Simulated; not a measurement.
# Na2Ge2Br2, PBE: a self-consistent calculation at fixed positions

Program: an electronic-structure code (development build), plane waves with its own PAW datasets. The cell is a known structure type with other elements put in, at an estimated volume. It was generated, and needn't be a real material.

## Input

Lengths are in Å, energies in eV and positions fractional. Keys for the starting density, mixing and convergence are left out.

```yaml
crystal:
  lattice:
    - [-2.36308, 3.867927, 4.024504]
    - [4.72616, 0.0, 0.0]
    - [2.36308, 3.867927, -4.024504]
  atoms:
    - { symbol: Na, position: [0.5913, 0.5913, 0.4087] }
    - { symbol: Na, position: [0.2201, 0.7201, 0.7799] }
    - { symbol: Ge, position: [0.64643, 0.32323, 0.99997] }
    - { symbol: Ge, position: [3.0e-05, 0.32323, 0.35357] }
    - { symbol: Br, position: [0.2028, 0.0, 0.2028] }
    - { symbol: Br, position: [0.7972, 0.0, 0.7972] }
kpoints:
  mp_grid: { grid: [3, 5, 3], shift: [0.5, 0.5, 0.5] }
magnetization:
  spin_polarized: false
scf:
  occupations: { method: cold, width: 0.0141 }
  lower_state_search: "off"
hamiltonian:
  pseudopotentials: { kind: paw }
  xc: pbe
basis:
  ecutwfc: 420
```

## Result

- Free energy: -17129.8712 eV per cell, -2854.9785 eV per atom (its zero depends on the PAW datasets)
- Energy extrapolated to zero smearing: -17129.8711 eV per cell
- Valence electrons: 60
- k-points at the start of the run: 16
- Spin: not polarised

Electrons near each atom are the smooth valence density's integral over a sphere (radii in Å: Na 1.40, Ge 1.40, Br 1.40). The spheres may overlap, only waves up to 11 Å⁻¹ are summed, and the values aren't ionic charges.

| Atom | Electrons |
|---|---|
| Na 1 | 8.19 |
| Na 2 | 8.16 |
| Ge 3 | 12.72 |
| Ge 4 | 12.72 |
| Br 5 | 6.08 |
| Br 6 | 6.08 |

Long-wave Fourier components of the smooth valence density, as its integral over the cell times exp(-iG·r), in electrons:

| h k l | d, Å | Re | Im |
|---|---|---|---|
| 0 0 1 | 5.577 | 2.84 | -6.35 |
| 1 0 0 | 5.577 | 2.84 | 6.35 |
| 1 -1 -1 | 4.075 | -8.84 | -8.86 |
| 0 1 0 | 4.075 | -8.82 | -8.86 |
| 0 1 1 | 4.033 | -7.34 | 0.00 |
| 1 -1 0 | 4.033 | -7.34 | 0.00 |
| 1 0 -1 | 4.024 | -8.75 | 8.35 |
| 1 0 1 | 3.868 | -5.50 | 0.00 |
| 0 1 -1 | 2.849 | 15.2 | -10.1 |
| 1 1 0 | 2.849 | 15.2 | -10.1 |
| 1 -1 -2 | 2.849 | 15.2 | -10.1 |
| 2 -1 -1 | 2.849 | 15.2 | -10.1 |
| 0 1 2 | 2.806 | -5.75 | -19.9 |
| 1 1 1 | 2.806 | -5.76 | 19.9 |

This state isn't known to be the ground state.
